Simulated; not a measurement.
# B2Os3Lu, r2SCANh: a self-consistent calculation at fixed positions

Program: an electronic-structure code (development build), plane waves with its own PAW datasets. The cell is strained, with displaced atoms. It was generated, and needn't be a real material.

## Input

Lengths are in Å, energies in eV and positions fractional. Keys for the starting density, mixing and convergence are left out.

```yaml
crystal:
  lattice:
    - [5.619443, -0.003986, -0.016852]
    - [-2.813173, 4.883056, -0.002115]
    - [-0.009465, -0.006836, 3.132378]
  atoms:
    - { symbol: B, position: [0.331218, 0.691859, 0.999098] }
    - { symbol: B, position: [0.670234, 0.323834, 0.008001] }
    - { symbol: Os, position: [0.498721, 0.002266, 0.50492] }
    - { symbol: Os, position: [0.496421, 0.503258, 0.502169] }
    - { symbol: Os, position: [0.987412, 0.489633, 0.505512] }
    - { symbol: Lu, position: [0.008017, 0.006409, 0.997226] }
kpoints:
  mp_grid: { grid: [2, 2, 4], shift: [0, 0, 0] }
magnetization:
  spin_polarized: false
scf:
  occupations: { method: cold, width: 0.0264 }
hamiltonian:
  pseudopotentials: { kind: paw }
  xc: r2scanh
basis:
  ecutwfc: 500
```

## Result

The hybrid ran on the mesh above. Its free energy and density were then corrected to a 4×4×6 mesh, by adding the change that an r2SCAN run showed between the two meshes.

- Free energy: -49244.5648 eV per cell, -8207.4275 eV per atom (its zero depends on the PAW datasets)
- Valence electrons: 79
- k-points at the start of the run: 12
- Spin: not polarised

Electrons near each atom are the smooth valence density's integral over a sphere (radii in Å: B 1.15, Os 1.40, Lu 1.40). The spheres may overlap, only waves up to 11 Å⁻¹ are summed, and the values aren't ionic charges.

| Atom | Electrons |
|---|---|
| B 1 | 3.05 |
| B 2 | 3.11 |
| Os 3 | 15.13 |
| Os 4 | 14.93 |
| Os 5 | 15.04 |
| Lu 6 | 22.78 |

Long-wave Fourier components of the smooth valence density, as its integral over the cell times exp(-iG·r), in electrons:

| h k l | d, Å | Re | Im |
|---|---|---|---|
| 0 1 0 | 4.881 | 6.63 | -1.53 |
| 1 -1 0 | 4.873 | 5.73 | -0.25 |
| 1 0 0 | 4.867 | 6.21 | -0.44 |
| 0 0 1 | 3.132 | -7.99 | 1.00 |
| 1 -2 0 | 2.818 | 10.1 | -0.55 |
| 1 1 0 | 2.814 | 10.2 | -2.81 |
| 2 -1 0 | 2.810 | 10.2 | -2.04 |
| 1 0 -1 | 2.643 | 22.6 | -1.40 |
| 0 1 -1 | 2.641 | 22.8 | -0.30 |
| 1 -1 -1 | 2.639 | 22.4 | -0.17 |
| 1 -1 1 | 2.631 | 22.2 | -0.38 |
| 0 1 1 | 2.631 | 22.6 | 0.04 |
| 1 0 1 | 2.625 | 22.6 | -0.95 |
| 0 2 0 | 2.441 | 34.7 | -0.64 |

This state isn't known to be the ground state.
